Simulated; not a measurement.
# Cu2S2Fe2O2, PBE with spin-orbit coupling: a self-consistent calculation at fixed positions

Program: an electronic-structure code (development build), plane waves with its own PAW datasets. The cell matches entry 7129253 of the Crystallography Open Database, at 0.998 times its volume per atom.

## Input

Lengths are in Å, energies in eV and positions fractional. Keys for the starting density, mixing and convergence are left out.

```yaml
crystal:
  lattice:
    - [3.819673, 0.0, 0.0]
    - [0.0, 3.819673, 0.0]
    - [0.0, 0.0, 8.639962]
  atoms:
    - { symbol: Cu, position: [0.75, 0.25, 0.5], spin: 1, spin_axis: [1.0, 0.0, 0.0] }
    - { symbol: Cu, position: [0.25, 0.75, 0.5], spin: 1, spin_axis: [1.0, 0.0, 0.0] }
    - { symbol: S, position: [0.25, 0.25, 0.3442] }
    - { symbol: S, position: [0.75, 0.75, 0.6558] }
    - { symbol: Fe, position: [0.25, 0.75, 0.0], spin: 4, spin_axis: [1.0, 0.0, 0.0] }
    - { symbol: Fe, position: [0.75, 0.25, 0.0], spin: 4, spin_axis: [1.0, 0.0, 0.0] }
    - { symbol: O, position: [0.25, 0.25, 0.9256] }
    - { symbol: O, position: [0.75, 0.75, 0.0744] }
kpoints:
  mp_grid: { grid: [5, 5, 2], shift: [0.0, 0.0, 0.0] }
magnetization:
  noncollinear: true
  spin_orbit: true
scf:
  occupations: { method: fermi_dirac }
hamiltonian:
  pseudopotentials: { kind: paw_fr }
  xc: pbe
basis:
  ecutwfc: 420
```

## Result

- Free energy: -25149.8360 eV per cell, -3143.7295 eV per atom (its zero depends on the PAW datasets)
- Energy extrapolated to zero smearing: -25149.7284 eV per cell
- Valence electrons: 94
- k-points at the start of the run: 18
- Spin: spinor wavefunctions
- Total spin moment of the cell: about (8.6, 0.0, 0.0) μB

Electrons near each atom are the smooth valence density's integral over a sphere (radii in Å: Cu 1.40, S 1.32, Fe 1.40, O 0.95). The spheres may overlap, only waves up to 11 Å⁻¹ are summed, and the values aren't ionic charges. The spin moments are the program's own, under a smooth weight round each atom that overlaps its neighbours', so an atom can show some of a neighbour's spin and they needn't add up to the total.

| Atom | Electrons | Spin moment (x, y, z), μB |
|---|---|---|
| Cu 1 | 18.76 | 0.06, 0.00, 0.00 |
| Cu 2 | 18.76 | 0.06, 0.00, 0.00 |
| S 3 | 5.32 | 0.07, 0.00, 0.00 |
| S 4 | 5.32 | 0.07, 0.00, 0.00 |
| Fe 5 | 15.63 | 3.54, 0.00, 0.00 |
| Fe 6 | 15.63 | 3.54, 0.00, 0.00 |
| O 7 | 5.67 | 0.85, 0.00, 0.00 |
| O 8 | 5.67 | 0.85, 0.00, 0.00 |

Long-wave Fourier components of the smooth valence density, as its integral over the cell times exp(-iG·r), in electrons:

| h k l | d, Å | Re | Im |
|---|---|---|---|
| 0 0 1 | 8.640 | -1.97 | 0.00 |
| 0 0 2 | 4.320 | 62.4 | 0.00 |
| 0 1 1 | 3.494 | -0.97 | 0.00 |
| 0 1 -1 | 3.494 | 0.97 | 0.00 |
| 1 0 1 | 3.494 | -0.97 | 0.00 |
| 1 0 -1 | 3.494 | 0.97 | 0.00 |
| 0 0 3 | 2.880 | -0.17 | 0.00 |
| 0 1 2 | 2.861 | 11.4 | 0.00 |
| 0 1 -2 | 2.861 | -11.4 | 0.00 |
| 1 0 2 | 2.861 | 11.4 | 0.00 |
| 1 0 -2 | 2.861 | -11.4 | 0.00 |
| 1 1 0 | 2.701 | 36.2 | 0.00 |
| 1 -1 0 | 2.701 | -36.2 | 0.00 |
| 1 1 1 | 2.578 | -11.4 | 0.00 |

This state isn't known to be the ground state.
